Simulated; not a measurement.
# O2, a composed functional: a self-consistent calculation at fixed positions

Program: an electronic-structure code (development build), plane waves with its own PAW datasets. The system is an isolated atom, molecule or cluster in a periodic box.

## Input

Lengths are in Å, energies in eV and positions fractional. Keys for the starting density, mixing and convergence are left out.

```yaml
crystal:
  lattice:
    - [11.407385, 0.0, 0.0]
    - [0.0, 12.909972, 0.0]
    - [0.0, 0.0, 11.459347]
  atoms:
    - { symbol: O, position: [0.467662585, 0.580343059, 0.494298791], spin: 1.0 }
    - { symbol: O, position: [0.532337415, 0.419656941, 0.505701209], spin: -1.0 }
kpoints:
  mp_grid: { grid: [1, 1, 1], shift: [0, 0, 0] }
magnetization:
  spin_polarized: true
scf:
  occupations: { method: fermi_dirac, width: 0.0294 }
hamiltonian:
  pseudopotentials: { kind: paw }
  xc: { exchange: pbe, correlation: pbe, exx: { coeff: 0.151 } }
basis:
  ecutwfc: 420
```

## Result

- Free energy: -1124.1821 eV per cell, -562.0911 eV per atom (its zero depends on the PAW datasets)
- Valence electrons: 12
- k-points at the start of the run: 1
- Spin: collinear
- Total spin moment of the cell: about 0.0 μB

Electrons near each atom are the smooth valence density's integral over a sphere (radii in Å: O 0.95). The spheres may overlap, only waves up to 11 Å⁻¹ are summed, and the values aren't ionic charges. The spin moments are the program's own, from other spheres that don't overlap.

| Atom | Electrons | Spin moment, μB |
|---|---|---|
| O 1 | 5.03 | 1.65 |
| O 2 | 5.03 | -1.65 |

Long-wave Fourier components of the smooth valence density, as its integral over the cell times exp(-iG·r), in electrons:

| h k l | d, Å | Re | Im |
|---|---|---|---|
| 0 1 0 | 12.910 | -10.3 | 0.00 |
| 0 0 1 | 11.459 | -11.7 | 0.00 |
| 1 0 0 | 11.407 | -11.4 | 0.00 |
| 0 1 1 | 8.570 | 10.2 | 0.01 |
| 0 1 -1 | 8.570 | 9.82 | 0.02 |
| 1 1 0 | 8.548 | 10.9 | -0.01 |
| 1 -1 0 | 8.548 | 8.72 | 0.01 |
| 1 0 1 | 8.085 | 11.0 | 0.01 |
| 1 0 -1 | 8.085 | 11.2 | -0.01 |
| 1 1 1 | 6.852 | -10.7 | 0.02 |
| 1 1 -1 | 6.852 | -10.5 | -0.01 |
| 1 -1 1 | 6.852 | -8.23 | -0.01 |
| 1 -1 -1 | 6.852 | -8.74 | 0.03 |
| 0 2 0 | 6.455 | 5.92 | -0.01 |

This state isn't known to be the ground state.
